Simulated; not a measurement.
# CaCuO2, a composed functional: a self-consistent calculation at fixed positions

Program: an electronic-structure code (development build), plane waves with its own PAW datasets. The cell is strained, with displaced atoms. It was generated, and needn't be a real material.

## Input

Lengths are in Å, energies in eV and positions fractional. Keys for the starting density, mixing and convergence are left out.

```yaml
crystal:
  lattice:
    - [3.930575, 0.135607, -0.011424]
    - [0.135607, 3.820813, 0.091118]
    - [-0.009413, 0.075078, 3.09766]
  atoms:
    - { symbol: Ca, position: [0.503759, 0.500017, 0.512299], spin: 0.0 }
    - { symbol: Cu, position: [0.007653, 0.974231, 0.032139], spin: 1.0 }
    - { symbol: O, position: [0.997534, 0.485399, 0.007454], spin: 0.0 }
    - { symbol: O, position: [0.503314, 0.995099, 0.998757], spin: 0.0 }
kpoints:
  mp_grid: { grid: [5, 5, 6], shift: [0, 0, 0] }
magnetization:
  spin_polarized: true
scf:
  occupations: { method: fermi_dirac }
hamiltonian:
  pseudopotentials: { kind: paw }
  xc:
    exchange: hjs_pbesol
    correlation: pbesol
    exx: { coeff: 0.28, omega: 0.165 }
basis:
  ecutwfc: 420
```

## Result

- Free energy: -9529.4579 eV per cell, -2382.3645 eV per atom (its zero depends on the PAW datasets)
- Energy extrapolated to zero smearing: -9529.4576 eV per cell
- Valence electrons: 41
- k-points at the start of the run: 76
- Spin: collinear
- Total spin moment of the cell: about 1.0 μB

Electrons near each atom are the smooth valence density's integral over a sphere (radii in Å: Ca 1.40, Cu 1.40, O 0.95). The spheres may overlap, only waves up to 11 Å⁻¹ are summed, and the values aren't ionic charges. The spin moments are the program's own, from other spheres that don't overlap.

| Atom | Electrons | Spin moment, μB |
|---|---|---|
| Ca 1 | 8.60 | -0.01 |
| Cu 2 | 19.13 | 0.73 |
| O 3 | 5.74 | 0.13 |
| O 4 | 5.73 | 0.15 |

Long-wave Fourier components of the smooth valence density, as its integral over the cell times exp(-iG·r), in electrons:

| h k l | d, Å | Re | Im |
|---|---|---|---|
| 1 0 0 | 3.923 | 9.00 | -0.41 |
| 0 1 0 | 3.811 | 8.81 | 2.23 |
| 0 0 1 | 3.095 | 17.8 | -2.66 |
| 1 1 0 | 2.835 | 10.5 | 0.95 |
| 1 -1 0 | 2.642 | 10.0 | -2.43 |
| 0 1 1 | 2.461 | 17.7 | -0.91 |
| 1 0 -1 | 2.440 | 17.4 | 2.59 |
| 1 0 1 | 2.420 | 17.1 | -3.73 |
| 0 1 -1 | 2.347 | 16.3 | 4.44 |
| 1 1 1 | 2.122 | 1.43 | -0.92 |
| 1 1 -1 | 2.060 | 1.09 | 2.94 |
| 1 -1 -1 | 2.050 | 1.65 | -0.02 |
| 1 -1 1 | 1.972 | 0.96 | -3.68 |
| 2 0 0 | 1.962 | 20.6 | -1.28 |

This state isn't known to be the ground state.
